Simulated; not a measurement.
# CdNa4P2, RPBE: a self-consistent calculation at fixed positions

Program: an electronic-structure code (development build), plane waves with its own PAW datasets. The cell is disordered. It was generated, and needn't be a real material.

## Input

Lengths are in Å, energies in eV and positions fractional. Keys for the starting density, mixing and convergence are left out.

```yaml
crystal:
  lattice:
    - [5.364599, -0.64883, 0.830096]
    - [0.156622, 7.845392, 1.239441]
    - [-0.615647, 0.228032, 6.734359]
  atoms:
    - { symbol: Cd, position: [0.62097, 0.063933, 0.34836] }
    - { symbol: Na, position: [0.111092, 0.254116, 0.756553] }
    - { symbol: Na, position: [0.558652, 0.928144, 0.880702] }
    - { symbol: P, position: [0.493104, 0.575321, 0.495817] }
    - { symbol: P, position: [0.090106, 0.332344, 0.260581] }
    - { symbol: Na, position: [0.620917, 0.461307, 0.998544] }
    - { symbol: Na, position: [0.028663, 0.747456, 0.256747] }
kpoints:
  mp_grid: { grid: [4, 3, 3], shift: [0.5, 0.0, 0.5] }
magnetization:
  spin_polarized: false
scf:
  occupations: { method: fermi_dirac, width: 0.0393 }
  lower_state_search: "off"
hamiltonian:
  pseudopotentials: { kind: paw }
  xc: rpbe
basis:
  ecutwfc: 420
```

## Result

- Free energy: -15734.7608 eV per cell, -2247.8230 eV per atom (its zero depends on the PAW datasets)
- Energy extrapolated to zero smearing: -15734.7545 eV per cell
- Valence electrons: 66
- k-points at the start of the run: 18
- Spin: not polarised

Electrons near each atom are the smooth valence density's integral over a sphere (radii in Å: Cd 1.40, Na 1.40, P 1.39). The spheres may overlap, only waves up to 11 Å⁻¹ are summed, and the values aren't ionic charges.

| Atom | Electrons |
|---|---|
| Cd 1 | 18.52 |
| Na 2 | 8.13 |
| Na 3 | 8.15 |
| P 4 | 3.91 |
| P 5 | 3.93 |
| Na 6 | 8.14 |
| Na 7 | 8.14 |

Long-wave Fourier components of the smooth valence density, as its integral over the cell times exp(-iG·r), in electrons:

| h k l | d, Å | Re | Im |
|---|---|---|---|
| 0 1 0 | 7.775 | 9.96 | -7.51 |
| 0 0 1 | 6.629 | -1.06 | -13.6 |
| 0 1 1 | 5.603 | -3.74 | -4.26 |
| 1 0 0 | 5.437 | -12.5 | 11.6 |
| 1 -1 0 | 4.649 | -10.3 | 8.58 |
| 0 1 -1 | 4.625 | -12.9 | 8.56 |
| 1 0 1 | 4.364 | 8.31 | 1.30 |
| 1 1 0 | 4.285 | -11.0 | 9.49 |
| 1 0 -1 | 4.061 | -9.97 | 0.06 |
| 1 -1 -1 | 3.903 | 15.7 | -20.6 |
| 1 1 1 | 3.901 | 25.2 | -14.8 |
| 0 2 0 | 3.888 | 7.41 | -1.88 |
| 1 -1 1 | 3.716 | -2.61 | 7.82 |
| 0 2 1 | 3.675 | -9.13 | 11.4 |

This state isn't known to be the ground state.
